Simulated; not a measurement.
# CsF3Cr, r2SCAN: a self-consistent calculation at fixed positions

Program: an electronic-structure code (development build), plane waves with its own PAW datasets. The cell is a known structure type with other elements put in, at an estimated volume. It was generated, and needn't be a real material.

## Input

Lengths are in Å, energies in eV and positions fractional. Keys for the starting density, mixing and convergence are left out.

```yaml
crystal:
  lattice:
    - [4.23296927, 0.0, 0.0]
    - [0.0, 4.23296927, 0.0]
    - [0.0, 0.0, 4.23296927]
  atoms:
    - { symbol: Cs, position: [0.0, 0.0, 0.0] }
    - { symbol: F, position: [0.5, 0.5, 0.0] }
    - { symbol: F, position: [0.0, 0.5, 0.5] }
    - { symbol: F, position: [0.5, 0.0, 0.5] }
    - { symbol: Cr, position: [0.5, 0.5, 0.5] }
kpoints:
  mp_grid: { grid: [4, 4, 4], shift: [0.5, 0.5, 0.5] }
magnetization:
  spin_polarized: false
scf:
  occupations: { method: gaussian, width: 0.2481 }
  lower_state_search: "off"
hamiltonian:
  pseudopotentials: { kind: paw }
  xc: r2scan
basis:
  ecutwfc: 500
```

## Result

- Free energy: -11500.5261 eV per cell, -2300.1052 eV per atom (its zero depends on the PAW datasets)
- Energy extrapolated to zero smearing: -11500.3997 eV per cell
- Valence electrons: 44
- k-points at the start of the run: 4
- Spin: not polarised

Electrons near each atom are the smooth valence density's integral over a sphere (radii in Å: Cs 1.40, F 0.96, Cr 1.40). The spheres may overlap, only waves up to 11 Å⁻¹ are summed, and the values aren't ionic charges.

| Atom | Electrons |
|---|---|
| Cs 1 | 6.74 |
| F 2 | 6.73 |
| F 3 | 6.73 |
| F 4 | 6.73 |
| Cr 5 | 13.14 |

Long-wave Fourier components of the smooth valence density, as the integral over the cell of the density times exp(-iG·r), in electrons:

| h k l | d, Å | Re | Im |
|---|---|---|---|
| 0 0 1 | 4.233 | -12.3 | 0.00 |
| 0 1 0 | 4.233 | -12.3 | 0.00 |
| 1 0 0 | 4.233 | -12.3 | 0.00 |
| 0 1 1 | 2.993 | 6.78 | 0.00 |
| 0 1 -1 | 2.993 | 6.78 | 0.00 |
| 1 0 1 | 2.993 | 6.78 | 0.00 |
| 1 0 -1 | 2.993 | 6.78 | 0.00 |
| 1 1 0 | 2.993 | 6.78 | 0.00 |
| 1 -1 0 | 2.993 | 6.78 | 0.00 |
| 1 1 1 | 2.444 | 8.10 | 0.00 |
| 1 1 -1 | 2.444 | 8.10 | 0.00 |
| 1 -1 1 | 2.444 | 8.10 | 0.00 |
| 1 -1 -1 | 2.444 | 8.10 | 0.00 |
| 0 0 2 | 2.116 | 20.7 | 0.00 |

This state isn't known to be the ground state. Spin polarisation was switched off, and a magnetic state may lie much lower.
